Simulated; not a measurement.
# CoC2N2S2, a composed functional: a self-consistent calculation at fixed positions

Program: an electronic-structure code (development build), plane waves with its own PAW datasets. The cell is strained, with displaced atoms. It was generated, and needn't be a real material.

## Input

Lengths are in Å, energies in eV and positions fractional. Keys for the starting density, mixing and convergence are left out.

```yaml
crystal:
  lattice:
    - [0.032381, 3.798825, 0.01237]
    - [5.303118, -1.853359, -0.036017]
    - [1.725482, -0.005046, -5.941857]
  atoms:
    - { symbol: Co, position: [0.996386, 0.998066, 0.008358] }
    - { symbol: C, position: [0.764322, 0.524206, 0.793034] }
    - { symbol: C, position: [0.244889, 0.475074, 0.221853] }
    - { symbol: "N", position: [0.860951, 0.724421, 0.830852] }
    - { symbol: "N", position: [0.124239, 0.264344, 0.183056] }
    - { symbol: S, position: [0.611771, 0.230291, 0.719544] }
    - { symbol: S, position: [0.405224, 0.757777, 0.261964] }
kpoints:
  mp_grid: { grid: [3, 2, 2], shift: [0, 0, 0] }
magnetization:
  spin_polarized: false
scf:
  occupations: { method: fermi_dirac }
hamiltonian:
  pseudopotentials: { kind: paw }
  xc:
    exchange: pbe
    correlation: pbe
    exx: { coeff: 0.112, omega: 0.247 }
basis:
  ecutwfc: 420
```

## Result

The hybrid ran on the mesh above. Its free energy and density were then corrected to a 5×4×3 mesh, by adding the change that a PBE run showed between the two meshes.

- Free energy: -8196.6529 eV per cell, -1170.9504 eV per atom (its zero depends on the PAW datasets)
- Valence electrons: 47
- k-points at the start of the run: 8
- Spin: not polarised

Electrons near each atom are the smooth valence density's integral over a sphere (radii in Å: Co 1.39, C 1.06, N 1.02, S 1.32). The spheres may overlap, only waves up to 11 Å⁻¹ are summed, and the values aren't ionic charges.

| Atom | Electrons |
|---|---|
| Co 1 | 16.41 |
| C 2 | 4.76 |
| C 3 | 4.76 |
| N 4 | 5.36 |
| N 5 | 5.23 |
| S 6 | 5.41 |
| S 7 | 5.73 |

Long-wave Fourier components of the smooth valence density, as its integral over the cell times exp(-iG·r), in electrons:

| h k l | d, Å | Re | Im |
|---|---|---|---|
| 0 0 1 | 5.932 | 19.7 | -1.14 |
| 0 1 0 | 5.099 | 8.41 | 0.14 |
| 0 1 1 | 4.561 | 12.5 | 0.36 |
| 1 0 0 | 3.581 | 13.8 | 0.80 |
| 1 -1 0 | 3.538 | 14.5 | 0.60 |
| 0 1 -1 | 3.417 | 12.8 | 1.45 |
| 1 0 1 | 3.201 | 3.06 | -0.03 |
| 1 -1 -1 | 3.189 | 2.02 | 1.12 |
| 0 0 2 | 2.966 | -0.18 | -1.12 |
| 0 1 2 | 2.955 | 9.54 | -1.46 |
| 1 0 -1 | 2.946 | 26.4 | 1.18 |
| 1 -1 1 | 2.908 | 26.7 | -1.15 |
| 0 2 1 | 2.629 | 13.7 | -0.32 |
| 1 1 0 | 2.557 | 8.07 | 0.00 |

This state isn't known to be the ground state.
